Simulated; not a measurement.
# Ba2Al2Ge4H2Mg4, a composed functional: a self-consistent calculation at fixed positions

Program: an electronic-structure code (development build), plane waves with its own PAW datasets. The cell is a stack of two films. It was generated, and needn't be a real material.

## Input

Lengths are in Å, energies in eV and positions fractional. Keys for the starting density, mixing and convergence are left out.

```yaml
crystal:
  lattice:
    - [4.34962, 0.011786, 0.008128]
    - [2.164602, -3.587506, 0.023632]
    - [0.03429, -0.095322, 18.573997]
  atoms:
    - { symbol: Ba, position: [0.432395, 0.183475, 0.073034] }
    - { symbol: Ba, position: [0.327243, 0.301266, 0.348537] }
    - { symbol: Al, position: [0.035299, 0.931948, 0.227873] }
    - { symbol: Al, position: [0.024621, 0.932567, 0.485001] }
    - { symbol: Ge, position: [0.708117, 0.553576, 0.208375] }
    - { symbol: Ge, position: [0.727343, 0.576369, 0.475088] }
    - { symbol: H, position: [0.015677, 0.937594, 0.042049] }
    - { symbol: H, position: [0.083412, 0.896507, 0.301796] }
    - { symbol: Ge, position: [0.27933, 0.496986, 0.671948] }
    - { symbol: Ge, position: [0.624597, 0.819173, 0.866944] }
    - { symbol: Mg, position: [0.619703, 0.847844, 0.715797] }
    - { symbol: Mg, position: [0.915516, 0.218028, 0.933393] }
    - { symbol: Mg, position: [0.847934, 0.273859, 0.618279] }
    - { symbol: Mg, position: [0.26484, 0.547341, 0.81031] }
kpoints:
  mp_grid: { grid: [5, 5, 1], shift: [0.5, 0.5, 0.0] }
magnetization:
  spin_polarized: false
scf:
  occupations: { method: gaussian, width: 0.0424 }
  lower_state_search: "off"
hamiltonian:
  pseudopotentials: { kind: paw }
  xc: { exchange: pbe, correlation: pbe }
basis:
  ecutwfc: 420
```

## Result

- Free energy: -37882.3625 eV per cell, -2705.8830 eV per atom (its zero depends on the PAW datasets)
- Energy extrapolated to zero smearing: -37882.3597 eV per cell
- Valence electrons: 124
- k-points at the start of the run: 13
- Spin: not polarised

Electrons near each atom are the smooth valence density's integral over a sphere (radii in Å: Ba 1.40, Al 1.40, Ge 1.40, H 0.66, Mg 1.40). The spheres may overlap, only waves up to 11 Å⁻¹ are summed, and the values aren't ionic charges.

| Atom | Electrons |
|---|---|
| Ba 1 | 7.41 |
| Ba 2 | 7.45 |
| Al 3 | 2.67 |
| Al 4 | 2.19 |
| Ge 5 | 13.18 |
| Ge 6 | 13.17 |
| H 7 | 0.66 |
| H 8 | 0.82 |
| Ge 9 | 13.28 |
| Ge 10 | 13.08 |
| Mg 11 | 9.18 |
| Mg 12 | 8.93 |
| Mg 13 | 9.09 |
| Mg 14 | 9.12 |

Long-wave Fourier components of the smooth valence density, as its integral over the cell times exp(-iG·r), in electrons:

| h k l | d, Å | Re | Im |
|---|---|---|---|
| 0 0 1 | 18.573 | -2.81 | 20.0 |
| 0 0 2 | 9.287 | -13.6 | 0.98 |
| 0 0 3 | 6.191 | -5.17 | 5.97 |
| 0 0 4 | 4.643 | -6.94 | 20.8 |
| 1 0 0 | 3.730 | -12.4 | 19.0 |
| 0 0 5 | 3.715 | -10.9 | -25.4 |
| 1 1 0 | 3.712 | -9.91 | -12.2 |
| 1 0 -1 | 3.659 | -9.26 | 1.35 |
| 1 0 1 | 3.656 | 4.41 | -5.19 |
| 1 1 1 | 3.646 | -15.9 | 0.92 |
| 1 1 -1 | 3.634 | 10.9 | 3.53 |
| 0 1 0 | 3.593 | -24.9 | 4.54 |
| 0 1 1 | 3.535 | 8.53 | 0.71 |
| 0 1 -1 | 3.521 | 22.8 | -1.48 |

This state isn't known to be the ground state.
